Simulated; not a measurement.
# CuMn3N, HSE06: a self-consistent calculation at fixed positions

Program: an electronic-structure code (development build), plane waves with its own PAW datasets. The cell is a known structure type with other elements put in, then strained and with its atoms displaced. It was generated, and needn't be a real material.

## Input

Lengths are in Å, energies in eV and positions fractional. Keys for the starting density, mixing and convergence are left out.

```yaml
crystal:
  lattice:
    - [3.887712, -0.017022, -0.000649]
    - [-0.017022, 3.911771, 0.001435]
    - [-0.000649, 0.001435, 3.853557]
  atoms:
    - { symbol: Cu, position: [0.996009, 0.023506, 0.001575], spin: 1.0 }
    - { symbol: Mn, position: [0.997249, 0.501627, 0.496954], spin: 4.5 }
    - { symbol: Mn, position: [0.507567, 0.007468, 0.497295], spin: 4.5 }
    - { symbol: Mn, position: [0.484545, 0.512723, 0.985771], spin: 4.5 }
    - { symbol: "N", position: [0.495178, 0.455899, 0.48568] }
kpoints:
  mp_grid: { grid: [3, 3, 3], shift: [0, 0, 0] }
magnetization:
  spin_polarized: true
scf:
  occupations: { method: fermi_dirac }
hamiltonian:
  pseudopotentials: { kind: paw }
  xc: hse06
basis:
  ecutwfc: 420
```

## Result

The hybrid ran on the mesh above. Its free energy and density were then corrected to a 5×5×5 mesh, by adding the change that a PBE run showed between the two meshes.

- Free energy: -18702.5061 eV per cell, -3740.5012 eV per atom (its zero depends on the PAW datasets)
- Valence electrons: 69
- k-points at the start of the run: 14
- Spin: collinear
- Total spin moment of the cell: about 11.2 μB

Electrons near each atom are the smooth valence density's integral over a sphere (radii in Å: Cu 1.40, Mn 1.40, N 1.02). The spheres may overlap, only waves up to 11 Å⁻¹ are summed, and the values aren't ionic charges. The spin moments are the program's own, from other spheres that don't overlap.

| Atom | Electrons | Spin moment, μB |
|---|---|---|
| Cu 1 | 18.74 | -0.01 |
| Mn 2 | 14.85 | 3.33 |
| Mn 3 | 15.02 | 3.08 |
| Mn 4 | 14.85 | 3.32 |
| N 5 | 5.34 | -0.10 |

Long-wave Fourier components of the smooth valence density, as its integral over the cell times exp(-iG·r), in electrons:

| h k l | d, Å | Re | Im |
|---|---|---|---|
| 0 1 0 | 3.912 | 0.37 | -2.98 |
| 1 0 0 | 3.888 | 0.46 | -0.10 |
| 0 0 1 | 3.854 | 0.39 | 0.12 |
| 1 -1 0 | 2.769 | 6.92 | 3.08 |
| 0 1 1 | 2.746 | 6.96 | -0.74 |
| 1 1 0 | 2.745 | 7.13 | 0.30 |
| 0 1 -1 | 2.744 | 7.30 | 0.69 |
| 1 0 -1 | 2.737 | 7.30 | -0.39 |
| 1 0 1 | 2.736 | 7.48 | -1.87 |
| 1 -1 -1 | 2.250 | 34.9 | 3.77 |
| 1 -1 1 | 2.248 | 34.5 | 5.16 |
| 1 1 1 | 2.236 | 34.9 | -2.17 |
| 1 1 -1 | 2.236 | 34.7 | -3.58 |
| 0 2 0 | 1.956 | 34.4 | -4.18 |

A later search on this cell and these settings reached a lower state, so the state above isn't the ground state.
